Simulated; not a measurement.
# Tb2O4, PBE +U: a self-consistent calculation at fixed positions

Program: an electronic-structure code (development build), plane waves with its own PAW datasets. The cell is a known structure type with other elements put in, at an estimated volume. It was generated, and needn't be a real material.

## Input

Lengths are in Å, energies in eV and positions fractional. Keys for the starting density, mixing and convergence are left out.

```yaml
crystal:
  lattice:
    - [2.53969751, 2.53969751, 0.0]
    - [-2.53969751, 2.53969751, 0.0]
    - [0.0, 0.0, 5.07939503]
  atoms:
    - { symbol: Tb, position: [0.0, 0.0, 0.0], spin: 7.0 }
    - { symbol: Tb, position: [0.5, 0.5, 0.5], spin: -7.0 }
    - { symbol: O, position: [0.5, 0.0, 0.25] }
    - { symbol: O, position: [0.0, 0.5, 0.75] }
    - { symbol: O, position: [0.5, 0.0, 0.75] }
    - { symbol: O, position: [0.0, 0.5, 0.25] }
kpoints:
  mp_grid: { grid: [5, 5, 4], shift: [0.0, 0.0, 0.0] }
magnetization:
  spin_polarized: true
scf:
  occupations: { method: gaussian, width: 0.0762 }
hamiltonian:
  pseudopotentials: { kind: paw }
  xc: pbe
  hubbard:
    projectors: all-electron-ortho-atomic
    sites: [{ species: Tb, l: f, u_eff: 6.22 }]
basis:
  ecutwfc: 420
```

## Result

- Free energy: -22161.0907 eV per cell, -3693.5151 eV per atom (its zero depends on the PAW datasets)
- Energy extrapolated to zero smearing: -22161.0907 eV per cell
- Valence electrons: 62
- k-points at the start of the run: 18
- Spin: collinear
- Total spin moment of the cell: about 0.0 μB

Electrons near each atom are the smooth valence density's integral over a sphere (radii in Å: Tb 1.40, O 0.95). The spheres may overlap, only waves up to 11 Å⁻¹ are summed, and the values aren't ionic charges. The spin moments are the program's own, from other spheres that don't overlap.

| Atom | Electrons | Spin moment, μB |
|---|---|---|
| Tb 1 | 17.13 | 6.46 |
| Tb 2 | 17.13 | -6.46 |
| O 3 | 5.81 | 0.00 |
| O 4 | 5.81 | 0.00 |
| O 5 | 5.81 | 0.00 |
| O 6 | 5.81 | 0.00 |

Long-wave Fourier components of the smooth valence density, as its integral over the cell times exp(-iG·r), in electrons:

| h k l | d, Å | Re | Im |
|---|---|---|---|
| 0 1 1 | 2.933 | 22.4 | 0.00 |
| 0 1 -1 | 2.933 | 22.4 | 0.00 |
| 1 0 1 | 2.933 | 22.4 | 0.00 |
| 1 0 -1 | 2.933 | 22.4 | 0.00 |
| 0 0 2 | 2.540 | 3.49 | 0.00 |
| 1 1 0 | 2.540 | 3.50 | 0.00 |
| 1 -1 0 | 2.540 | 3.50 | 0.00 |
| 1 1 2 | 1.796 | 23.0 | 0.00 |
| 1 1 -2 | 1.796 | 23.0 | 0.00 |
| 1 -1 2 | 1.796 | 23.0 | 0.00 |
| 1 -1 -2 | 1.796 | 23.0 | 0.00 |
| 0 2 0 | 1.796 | 23.0 | 0.00 |
| 2 0 0 | 1.796 | 23.0 | 0.00 |
| 0 1 3 | 1.532 | 9.28 | 0.00 |

This state isn't known to be the ground state. An open f shell has many self-consistent states, and a run often ends in a higher one.
